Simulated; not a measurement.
# W2C2O6, RPBE: a self-consistent calculation at fixed positions

Program: an electronic-structure code (development build), plane waves with its own PAW datasets. The cell is a known structure type with other elements put in, then strained and with its atoms displaced. It was generated, and needn't be a real material.

## Input

Lengths are in Å, energies in eV and positions fractional. Keys for the starting density, mixing and convergence are left out.

```yaml
crystal:
  lattice:
    - [2.528509, 4.048664, 0.097605]
    - [-2.389665, 3.968502, -0.026544]
    - [0.089555, -2.627502, 5.33348]
  atoms:
    - { symbol: W, position: [0.999149, 0.002732, 0.004069] }
    - { symbol: W, position: [0.496312, 0.488807, 0.496788] }
    - { symbol: C, position: [0.232295, 0.259686, 0.744567] }
    - { symbol: C, position: [0.764608, 0.755275, 0.257213] }
    - { symbol: O, position: [0.514405, 0.993296, 0.756789] }
    - { symbol: O, position: [0.249254, 0.52151, 0.753242] }
    - { symbol: O, position: [0.973942, 0.244842, 0.729704] }
    - { symbol: O, position: [0.482855, 0.010562, 0.251951] }
    - { symbol: O, position: [0.739865, 0.483933, 0.2454] }
    - { symbol: O, position: [0.015611, 0.754806, 0.256185] }
kpoints:
  mp_grid: { grid: [4, 5, 4], shift: [0.0, 0.5, 0.5] }
magnetization:
  spin_polarized: false
scf:
  occupations: { method: fermi_dirac }
  lower_state_search: "off"
hamiltonian:
  pseudopotentials: { kind: paw }
  xc: rpbe
basis:
  ecutwfc: 420
```

## Result

- Free energy: -24703.3598 eV per cell, -2470.3360 eV per atom (its zero depends on the PAW datasets)
- Energy extrapolated to zero smearing: -24703.1707 eV per cell
- Valence electrons: 72
- k-points at the start of the run: 40
- Spin: not polarised

Electrons near each atom are the smooth valence density's integral over a sphere (radii in Å: W 1.40, C 1.06, O 0.95). The spheres may overlap, only waves up to 11 Å⁻¹ are summed, and the values aren't ionic charges.

| Atom | Electrons |
|---|---|
| W 1 | 12.31 |
| W 2 | 12.35 |
| C 3 | 6.19 |
| C 4 | 6.23 |
| O 5 | 5.88 |
| O 6 | 6.10 |
| O 7 | 6.05 |
| O 8 | 5.94 |
| O 9 | 6.01 |
| O 10 | 6.12 |

Long-wave Fourier components of the smooth valence density, as its integral over the cell times exp(-iG·r), in electrons:

| h k l | d, Å | Re | Im |
|---|---|---|---|
| 0 0 1 | 5.351 | -0.71 | -0.55 |
| 1 0 0 | 4.162 | 0.18 | 0.08 |
| 0 1 0 | 3.965 | 0.35 | -0.78 |
| 1 1 -1 | 3.873 | 0.02 | -0.30 |
| 0 1 -1 | 3.722 | 4.78 | 1.13 |
| 1 0 -1 | 3.678 | 4.35 | -0.04 |
| 1 1 0 | 3.608 | 5.86 | 0.99 |
| 1 0 1 | 2.997 | 24.7 | 0.38 |
| 0 1 1 | 2.830 | 24.4 | 0.54 |
| 1 1 -2 | 2.813 | 25.1 | 0.97 |
| 0 0 2 | 2.676 | -14.9 | -0.37 |
| 0 1 -2 | 2.577 | 1.45 | -0.63 |
| 1 1 1 | 2.525 | -0.17 | -0.47 |
| 1 0 -2 | 2.500 | -0.28 | 1.37 |

This state isn't known to be the ground state.
